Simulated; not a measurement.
# Mo2O6La2, r2SCAN: a self-consistent calculation at fixed positions

Program: an electronic-structure code (development build), plane waves with its own PAW datasets. The cell is a known structure type with other elements put in, at an estimated volume. It was generated, and needn't be a real material.

## Input

Lengths are in Å, energies in eV and positions fractional. Keys for the starting density, mixing and convergence are left out.

```yaml
crystal:
  lattice:
    - [0.0, 4.08129772, 4.08129772]
    - [4.08129772, 0.0, 4.08129772]
    - [4.08129772, 4.08129772, 0.0]
  atoms:
    - { symbol: Mo, position: [0.0, 0.0, 0.0], spin: 3.0 }
    - { symbol: Mo, position: [0.5, 0.5, 0.5], spin: -3.0 }
    - { symbol: O, position: [0.75, 0.25, 0.25] }
    - { symbol: O, position: [0.25, 0.75, 0.75] }
    - { symbol: O, position: [0.25, 0.75, 0.25] }
    - { symbol: O, position: [0.75, 0.25, 0.75] }
    - { symbol: O, position: [0.25, 0.25, 0.75] }
    - { symbol: O, position: [0.75, 0.75, 0.25] }
    - { symbol: La, position: [0.25, 0.25, 0.25] }
    - { symbol: La, position: [0.75, 0.75, 0.75] }
kpoints:
  mp_grid: { grid: [4, 4, 4], shift: [0.0, 0.0, 0.0] }
magnetization:
  spin_polarized: true
scf:
  occupations: { method: fermi_dirac }
hamiltonian:
  pseudopotentials: { kind: paw }
  xc: r2scan
basis:
  ecutwfc: 500
```

## Result

- Free energy: -25886.9932 eV per cell, -2588.6993 eV per atom (its zero depends on the PAW datasets)
- Energy extrapolated to zero smearing: -25886.9752 eV per cell
- Valence electrons: 86
- k-points at the start of the run: 8
- Spin: collinear
- Total spin moment of the cell: about 0.0 μB

Electrons near each atom are the smooth valence density's integral over a sphere (radii in Å: Mo 1.40, O 0.95, La 1.40). The spheres may overlap, only waves up to 11 Å⁻¹ are summed, and the values aren't ionic charges. The spin moments are the program's own, from other spheres that don't overlap.

| Atom | Electrons | Spin moment, μB |
|---|---|---|
| Mo 1 | 13.17 | 1.27 |
| Mo 2 | 13.17 | -1.27 |
| O 3 | 5.75 | 0.00 |
| O 4 | 5.75 | 0.00 |
| O 5 | 5.75 | 0.00 |
| O 6 | 5.75 | 0.00 |
| O 7 | 5.75 | 0.00 |
| O 8 | 5.75 | 0.00 |
| La 9 | 8.02 | 0.00 |
| La 10 | 8.02 | 0.00 |

Long-wave Fourier components of the smooth valence density, as its integral over the cell times exp(-iG·r), in electrons:

| h k l | d, Å | Re | Im |
|---|---|---|---|
| 0 1 1 | 4.081 | 18.2 | 0.00 |
| 1 0 1 | 4.081 | 18.2 | 0.00 |
| 1 1 0 | 4.081 | 18.2 | 0.00 |
| 0 1 -1 | 2.886 | 13.3 | 0.00 |
| 1 0 -1 | 2.886 | 13.3 | 0.00 |
| 1 1 2 | 2.886 | 13.3 | 0.00 |
| 1 2 1 | 2.886 | 13.3 | 0.00 |
| 1 -1 0 | 2.886 | 13.3 | 0.00 |
| 2 1 1 | 2.886 | 13.3 | 0.00 |
| 0 0 2 | 2.356 | -15.6 | 0.00 |
| 0 2 0 | 2.356 | -15.6 | 0.00 |
| 2 0 0 | 2.356 | -15.6 | 0.00 |
| 2 2 2 | 2.356 | -15.6 | 0.00 |
| 0 2 2 | 2.041 | 30.8 | 0.00 |

This state isn't known to be the ground state.
